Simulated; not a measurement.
# ScF3, RPBE with spin-orbit coupling: a self-consistent calculation at fixed positions

Program: an electronic-structure code (development build), plane waves with its own PAW datasets. The cell matches entry 4127282 of the Crystallography Open Database, at 1.043 times its volume per atom.

## Input

Lengths are in Å, energies in eV and positions fractional. Keys for the starting density, mixing and convergence are left out.

```yaml
crystal:
  lattice:
    - [4.06951014, 0.0, 0.0]
    - [0.0, 4.06951014, 0.0]
    - [0.0, 0.0, 4.06951014]
  atoms:
    - { symbol: Sc, position: [0.0, 0.0, 0.0] }
    - { symbol: F, position: [0.5, 0.0, 0.0] }
    - { symbol: F, position: [0.0, 0.5, 0.0] }
    - { symbol: F, position: [0.0, 0.0, 0.5] }
kpoints:
  mp_grid: { grid: [5, 5, 5], shift: [0.5, 0.5, 0.5] }
magnetization:
  noncollinear: true
  spin_orbit: true
scf:
  occupations: { method: gaussian, width: 0.2441 }
hamiltonian:
  pseudopotentials: { kind: paw_fr }
  xc: rpbe
basis:
  ecutwfc: 420
```

## Result

- Free energy: -4579.1154 eV per cell, -1144.7789 eV per atom (its zero depends on the PAW datasets)
- Energy extrapolated to zero smearing: -4579.1154 eV per cell
- Valence electrons: 32
- k-points at the start of the run: 10
- Spin: spinor wavefunctions, with every site's spin moment under 0.01 μB

Electrons near each atom are the smooth valence density's integral over a sphere (radii in Å: Sc 1.40, F 0.96). The spheres may overlap, only waves up to 11 Å⁻¹ are summed, and the values aren't ionic charges.

| Atom | Electrons |
|---|---|
| Sc 1 | 9.98 |
| F 2 | 6.75 |
| F 3 | 6.75 |
| F 4 | 6.75 |

Long-wave Fourier components of the smooth valence density, as its integral over the cell times exp(-iG·r), in electrons:

| h k l | d, Å | Re | Im |
|---|---|---|---|
| 0 0 1 | 4.069 | 13.8 | 0.00 |
| 0 1 0 | 4.069 | 13.8 | 0.00 |
| 1 0 0 | 4.069 | 13.8 | 0.00 |
| 0 1 1 | 2.878 | 0.61 | 0.00 |
| 0 1 -1 | 2.878 | 0.61 | 0.00 |
| 1 0 1 | 2.878 | 0.61 | 0.00 |
| 1 0 -1 | 2.878 | 0.61 | 0.00 |
| 1 1 0 | 2.878 | 0.61 | 0.00 |
| 1 -1 0 | 2.878 | 0.61 | 0.00 |
| 1 1 1 | 2.349 | -9.06 | 0.00 |
| 1 1 -1 | 2.349 | -9.06 | 0.00 |
| 1 -1 1 | 2.349 | -9.06 | 0.00 |
| 1 -1 -1 | 2.349 | -9.06 | 0.00 |
| 0 0 2 | 2.035 | 16.5 | 0.00 |

This state isn't known to be the ground state.
